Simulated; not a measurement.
# NaBr6YCs2, RPBE with spin-orbit coupling: a self-consistent calculation at fixed positions

Program: an electronic-structure code (development build), plane waves with its own PAW datasets. The cell matches entry 4344488 of the Crystallography Open Database, at 1.010 times its volume per atom.

## Input

Lengths are in Å, energies in eV and positions fractional. Keys for the starting density, mixing and convergence are left out.

```yaml
crystal:
  lattice:
    - [0.0, 5.67029, 5.67029]
    - [5.67029, 0.0, 5.67029]
    - [5.67029, 5.67029, 0.0]
  atoms:
    - { symbol: Na, position: [0.5, 0.5, 0.5] }
    - { symbol: Br, position: [0.7554, 0.2446, 0.2446] }
    - { symbol: Br, position: [0.2446, 0.7554, 0.2446] }
    - { symbol: Br, position: [0.2446, 0.7554, 0.7554] }
    - { symbol: Br, position: [0.7554, 0.2446, 0.7554] }
    - { symbol: Br, position: [0.2446, 0.2446, 0.7554] }
    - { symbol: Br, position: [0.7554, 0.7554, 0.2446] }
    - { symbol: "Y", position: [0.0, 0.0, 0.0] }
    - { symbol: Cs, position: [0.25, 0.25, 0.25] }
    - { symbol: Cs, position: [0.75, 0.75, 0.75] }
kpoints:
  mp_grid: { grid: [3, 3, 3], shift: [0.0, 0.0, 0.0] }
magnetization:
  noncollinear: true
  spin_orbit: true
scf:
  occupations: { method: fermi_dirac }
hamiltonian:
  pseudopotentials: { kind: paw_fr }
  xc: rpbe
basis:
  ecutwfc: 420
```

## Result

- Free energy: -33472.0730 eV per cell, -3347.2073 eV per atom (its zero depends on the PAW datasets)
- Energy extrapolated to zero smearing: -33472.0730 eV per cell
- Valence electrons: 80
- k-points at the start of the run: 4
- Spin: spinor wavefunctions, with every site's spin moment under 0.01 μB

Electrons near each atom are the smooth valence density's integral over a sphere (radii in Å: Na 1.40, Br 1.40, Y 1.40, Cs 1.40). The spheres may overlap, only waves up to 11 Å⁻¹ are summed, and the values aren't ionic charges.

| Atom | Electrons |
|---|---|
| Na 1 | 8.25 |
| Br 2 | 6.15 |
| Br 3 | 6.15 |
| Br 4 | 6.15 |
| Br 5 | 6.15 |
| Br 6 | 6.15 |
| Br 7 | 6.15 |
| Y 8 | 8.81 |
| Cs 9 | 6.69 |
| Cs 10 | 6.69 |

Long-wave Fourier components of the smooth valence density, as its integral over the cell times exp(-iG·r), in electrons:

| h k l | d, Å | Re | Im |
|---|---|---|---|
| 0 1 0 | 6.548 | 1.98 | 0.00 |
| 1 0 0 | 6.548 | 1.98 | 0.00 |
| 0 0 1 | 6.548 | 1.98 | 0.00 |
| 1 1 1 | 6.548 | 1.98 | 0.00 |
| 0 1 1 | 5.670 | 14.9 | 0.00 |
| 1 0 1 | 5.670 | 14.9 | 0.00 |
| 1 1 0 | 5.670 | 14.9 | 0.00 |
| 1 -1 0 | 4.010 | 14.7 | 0.00 |
| 0 1 -1 | 4.010 | 14.7 | 0.00 |
| 1 0 -1 | 4.010 | 14.7 | 0.00 |
| 1 1 2 | 4.010 | 14.7 | 0.00 |
| 1 2 1 | 4.010 | 14.7 | 0.00 |
| 2 1 1 | 4.010 | 14.7 | 0.00 |
| 1 -1 1 | 3.419 | -1.28 | 0.00 |

This state isn't known to be the ground state.
